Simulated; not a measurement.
# SbScNi, PBEsol: a self-consistent calculation at fixed positions

Program: an electronic-structure code (development build), plane waves with its own PAW datasets. The cell is a known structure type with other elements put in, at an estimated volume. It was generated, and needn't be a real material.

## Input

Lengths are in Å, energies in eV and positions fractional. Keys for the starting density, mixing and convergence are left out.

```yaml
crystal:
  lattice:
    - [0.0, 3.030114, 3.030114]
    - [3.030114, 0.0, 3.030114]
    - [3.030114, 3.030114, 0.0]
  atoms:
    - { symbol: Sb, position: [0.0, 0.0, 0.0] }
    - { symbol: Sc, position: [0.5, 0.5, 0.5] }
    - { symbol: Ni, position: [0.25, 0.25, 0.25] }
kpoints:
  mp_grid: { grid: [5, 5, 5], shift: [0.0, 0.0, 0.0] }
magnetization:
  spin_polarized: false
scf:
  occupations: { method: fermi_dirac }
  lower_state_search: "off"
hamiltonian:
  pseudopotentials: { kind: paw }
  xc: pbesol
basis:
  ecutwfc: 420
```

## Result

- Free energy: -14327.2713 eV per cell, -4775.7571 eV per atom (its zero depends on the PAW datasets)
- Energy extrapolated to zero smearing: -14327.2671 eV per cell
- Valence electrons: 44
- k-points at the start of the run: 10
- Spin: not polarised

Electrons near each atom are the smooth valence density's integral over a sphere (radii in Å: Sb 1.40, Sc 1.40, Ni 1.38). The spheres may overlap, only waves up to 11 Å⁻¹ are summed, and the values aren't ionic charges.

| Atom | Electrons |
|---|---|
| Sb 1 | 13.38 |
| Sc 2 | 9.73 |
| Ni 3 | 17.95 |

Long-wave Fourier components of the smooth valence density, as its integral over the cell times exp(-iG·r), in electrons:

| h k l | d, Å | Re | Im |
|---|---|---|---|
| 0 1 0 | 3.499 | 2.86 | -14.6 |
| 1 0 0 | 3.499 | 2.86 | -14.6 |
| 0 0 1 | 3.499 | 2.86 | -14.6 |
| 1 1 1 | 3.499 | 2.86 | 14.6 |
| 0 1 1 | 3.030 | 1.62 | 0.00 |
| 1 0 1 | 3.030 | 1.62 | 0.00 |
| 1 1 0 | 3.030 | 1.62 | 0.00 |
| 0 1 -1 | 2.143 | 21.8 | 0.00 |
| 1 0 -1 | 2.143 | 21.8 | 0.00 |
| 1 1 2 | 2.143 | 21.8 | 0.00 |
| 1 2 1 | 2.143 | 21.8 | 0.00 |
| 1 -1 0 | 2.143 | 21.8 | 0.00 |
| 2 1 1 | 2.143 | 21.8 | 0.00 |
| 0 2 1 | 1.827 | 1.63 | 9.55 |

This state isn't known to be the ground state.
